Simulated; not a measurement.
# Cl6Y4F2, a composed functional: a self-consistent calculation at fixed positions

Program: an electronic-structure code (development build), plane waves with its own PAW datasets. The cell is a known structure type with other elements put in, at an estimated volume, with no exact symmetry. It was generated, and needn't be a real material.

## Input

Lengths are in Å, energies in eV and positions fractional. Keys for the starting density, mixing and convergence are left out.

```yaml
crystal:
  lattice:
    - [-0.04731632, 3.74836001, -0.10838758]
    - [7.80648283, -1.96773238, 0.15135601]
    - [-2.98931513, 2.15978501, -9.05747222]
  atoms:
    - { symbol: Cl, position: [0.756616, 0.655474, 0.118741] }
    - { symbol: Cl, position: [0.229735, 0.329584, 0.886895] }
    - { symbol: Cl, position: [0.945607, 0.62469, 0.726148] }
    - { symbol: Cl, position: [0.067499, 0.36468, 0.26504] }
    - { symbol: Cl, position: [0.653283, 0.820418, 0.490744] }
    - { symbol: Cl, position: [0.347953, 0.184452, 0.510752] }
    - { symbol: "Y", position: [0.141989, 0.97725, 0.702365] }
    - { symbol: "Y", position: [0.870808, 0.025086, 0.291854] }
    - { symbol: F, position: [0.576183, 0.985683, 0.83209] }
    - { symbol: F, position: [0.463441, 0.006558, 0.167062] }
    - { symbol: "Y", position: [0.389895, 0.76388, 0.942712] }
    - { symbol: "Y", position: [0.594577, 0.220178, 0.053236] }
kpoints:
  mp_grid: { grid: [5, 3, 2], shift: [0.5, 0.5, 0.0] }
magnetization:
  spin_polarized: false
scf:
  occupations: { method: cold, width: 0.0831 }
  lower_state_search: "off"
hamiltonian:
  pseudopotentials: { kind: paw }
  xc: { exchange: { rpw86: 0.86, b88: 0.14 }, correlation: pbesol }
basis:
  ecutwfc: 420
```

## Result

- Free energy: -23794.9235 eV per cell, -1982.9103 eV per atom (its zero depends on the PAW datasets)
- Energy extrapolated to zero smearing: -23794.9233 eV per cell
- Valence electrons: 100
- k-points at the start of the run: 16
- Spin: not polarised

Electrons near each atom are the smooth valence density's integral over a sphere (radii in Å: Cl 1.28, Y 1.40, F 0.96). The spheres may overlap, only waves up to 11 Å⁻¹ are summed, and the values aren't ionic charges.

| Atom | Electrons |
|---|---|
| Cl 1 | 6.28 |
| Cl 2 | 6.31 |
| Cl 3 | 6.27 |
| Cl 4 | 6.29 |
| Cl 5 | 6.29 |
| Cl 6 | 6.28 |
| Y 7 | 8.98 |
| Y 8 | 9.00 |
| F 9 | 6.81 |
| F 10 | 6.82 |
| Y 11 | 8.94 |
| Y 12 | 9.00 |

Long-wave Fourier components of the smooth valence density, as its integral over the cell times exp(-iG·r), in electrons:

| h k l | d, Å | Re | Im |
|---|---|---|---|
| 0 0 1 | 8.955 | 14.9 | 0.00 |
| 0 1 0 | 7.362 | 24.5 | -0.35 |
| 0 1 -1 | 6.886 | 6.03 | -0.10 |
| 0 1 1 | 4.954 | -13.0 | -0.41 |
| 0 1 -2 | 4.533 | -6.85 | -0.14 |
| 0 0 2 | 4.477 | -5.76 | -0.92 |
| 0 2 -1 | 3.874 | -4.46 | -0.89 |
| 0 2 0 | 3.681 | 1.25 | -1.12 |
| 1 -1 1 | 3.657 | -5.81 | 0.61 |
| 1 0 0 | 3.569 | -8.60 | 0.26 |
| 1 0 1 | 3.534 | -1.24 | 0.67 |
| 1 -1 0 | 3.470 | -4.19 | 1.57 |
| 0 2 -2 | 3.443 | -18.2 | 0.94 |
| 0 1 2 | 3.371 | -5.87 | -0.31 |

This state isn't known to be the ground state.
